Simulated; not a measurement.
# Yb3AuPd3Ge2, r2SCAN: a self-consistent calculation at fixed positions

Program: an electronic-structure code (development build), plane waves with its own PAW datasets. The cell is a known structure type with other elements put in, then strained and with its atoms displaced. It was generated, and needn't be a real material.

## Input

Lengths are in Å, energies in eV and positions fractional. Keys for the starting density, mixing and convergence are left out.

```yaml
crystal:
  lattice:
    - [7.124385, 0.021451, -0.052532]
    - [-3.543616, 6.097454, 0.044522]
    - [-0.031748, 0.01274, 4.30581]
  atoms:
    - { symbol: Yb, position: [0.422647, 0.005768, 0.508378] }
    - { symbol: Yb, position: [0.574746, 0.579282, 0.502581] }
    - { symbol: Yb, position: [0.994344, 0.413728, 0.504367] }
    - { symbol: Au, position: [0.999923, 0.003631, 0.502565] }
    - { symbol: Pd, position: [0.75239, 0.008205, 0.999499] }
    - { symbol: Pd, position: [0.241347, 0.247401, 0.997193] }
    - { symbol: Pd, position: [0.993474, 0.758877, 0.973068] }
    - { symbol: Ge, position: [0.335368, 0.662968, 0.008564] }
    - { symbol: Ge, position: [0.656219, 0.323237, 0.005705] }
kpoints:
  mp_grid: { grid: [3, 3, 4], shift: [0.5, 0.0, 0.5] }
magnetization:
  spin_polarized: false
scf:
  occupations: { method: gaussian, width: 0.1861 }
  lower_state_search: standard
hamiltonian:
  pseudopotentials: { kind: paw }
  xc: r2scan
basis:
  ecutwfc: 500
```

## Result

- Free energy: -84151.0649 eV per cell, -9350.1183 eV per atom (its zero depends on the PAW datasets)
- Energy extrapolated to zero smearing: -84150.9622 eV per cell
- Valence electrons: 173
- k-points at the start of the run: 18
- Spin: not polarised

Electrons near each atom are the smooth valence density's integral over a sphere (radii in Å: Yb 1.40, Au 1.40, Pd 1.40, Ge 1.40). The spheres may overlap, only waves up to 11 Å⁻¹ are summed, and the values aren't ionic charges.

| Atom | Electrons |
|---|---|
| Yb 1 | 22.02 |
| Yb 2 | 22.01 |
| Yb 3 | 22.02 |
| Au 4 | 17.98 |
| Pd 5 | 17.26 |
| Pd 6 | 17.26 |
| Pd 7 | 17.21 |
| Ge 8 | 13.02 |
| Ge 9 | 13.06 |

Long-wave Fourier components of the smooth valence density, as its integral over the cell times exp(-iG·r), in electrons:

| h k l | d, Å | Re | Im |
|---|---|---|---|
| 1 0 0 | 6.170 | 3.87 | 0.79 |
| 1 -1 0 | 6.138 | 5.72 | 1.59 |
| 0 1 0 | 6.108 | 6.05 | -3.36 |
| 0 0 1 | 4.305 | -7.03 | 3.83 |
| 2 -1 0 | 3.562 | 1.88 | 5.10 |
| 1 -1 -1 | 3.551 | 1.00 | 0.15 |
| 1 0 -1 | 3.547 | 2.88 | -2.48 |
| 1 1 0 | 3.545 | 1.52 | -5.85 |
| 0 1 1 | 3.529 | 2.00 | 1.43 |
| 1 -2 0 | 3.526 | -1.62 | -10.5 |
| 1 0 1 | 3.515 | 3.30 | 2.20 |
| 0 1 -1 | 3.509 | 5.35 | -0.80 |
| 1 -1 1 | 3.499 | 6.09 | 0.45 |
| 2 0 0 | 3.085 | 27.5 | 1.11 |

This state isn't known to be the ground state.
